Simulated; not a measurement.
# Ge2Br6P2, r2SCAN: a self-consistent calculation at fixed positions

Program: an electronic-structure code (development build), plane waves with its own PAW datasets. The cell is a known structure type with other elements put in, at an estimated volume. It was generated, and needn't be a real material.

## Input

Lengths are in Å, energies in eV and positions fractional. Keys for the starting density, mixing and convergence are left out.

```yaml
crystal:
  lattice:
    - [7.71309, 0.0, 0.0]
    - [0.0, 6.702123, 0.0]
    - [-1.575593, 0.0, 5.374183]
  atoms:
    - { symbol: Ge, position: [0.1205, 0.25, 0.0738] }
    - { symbol: Ge, position: [0.8795, 0.75, 0.9262] }
    - { symbol: Br, position: [0.1256, 0.25, 0.6761] }
    - { symbol: Br, position: [0.8744, 0.75, 0.3239] }
    - { symbol: Br, position: [0.3233, 0.0062, 0.1878] }
    - { symbol: Br, position: [0.6767, 0.5062, 0.8122] }
    - { symbol: Br, position: [0.6767, 0.9938, 0.8122] }
    - { symbol: Br, position: [0.3233, 0.4938, 0.1878] }
    - { symbol: P, position: [0.7057, 0.25, 0.3257] }
    - { symbol: P, position: [0.2943, 0.75, 0.6743] }
kpoints:
  mp_grid: { grid: [3, 3, 4], shift: [0.5, 0.0, 0.5] }
magnetization:
  spin_polarized: false
scf:
  occupations: { method: fermi_dirac }
  lower_state_search: "off"
hamiltonian:
  pseudopotentials: { kind: paw }
  xc: r2scan
basis:
  ecutwfc: 500
```

## Result

- Free energy: -26875.4763 eV per cell, -2687.5476 eV per atom (its zero depends on the PAW datasets)
- Energy extrapolated to zero smearing: -26875.2654 eV per cell
- Valence electrons: 80
- k-points at the start of the run: 12
- Spin: not polarised

Electrons near each atom are the smooth valence density's integral over a sphere (radii in Å: Ge 1.40, Br 1.40, P 1.39). The spheres may overlap, only waves up to 11 Å⁻¹ are summed, and the values aren't ionic charges.

| Atom | Electrons |
|---|---|
| Ge 1 | 13.33 |
| Ge 2 | 13.33 |
| Br 3 | 6.16 |
| Br 4 | 6.16 |
| Br 5 | 6.16 |
| Br 6 | 6.16 |
| Br 7 | 6.16 |
| Br 8 | 6.16 |
| P 9 | 3.66 |
| P 10 | 3.66 |

Long-wave Fourier components of the smooth valence density, as its integral over the cell times exp(-iG·r), in electrons:

| h k l | d, Å | Re | Im |
|---|---|---|---|
| 1 0 0 | 7.402 | 14.3 | 0.00 |
| 0 0 1 | 5.374 | 21.7 | 0.00 |
| 1 0 -1 | 5.081 | 21.6 | 0.00 |
| 1 1 0 | 4.968 | -17.7 | 0.00 |
| 1 -1 0 | 4.968 | 17.7 | 0.00 |
| 0 1 1 | 4.193 | -7.74 | 0.00 |
| 0 1 -1 | 4.193 | 7.74 | 0.00 |
| 1 1 -1 | 4.049 | -13.1 | 0.00 |
| 1 -1 -1 | 4.049 | 13.1 | 0.00 |
| 1 0 1 | 3.863 | -1.11 | 0.00 |
| 2 0 0 | 3.701 | -12.2 | 0.00 |
| 2 0 -1 | 3.550 | -6.58 | 0.00 |
| 0 2 0 | 3.351 | -17.5 | 0.00 |
| 1 1 1 | 3.347 | -13.3 | 0.00 |

This state isn't known to be the ground state.
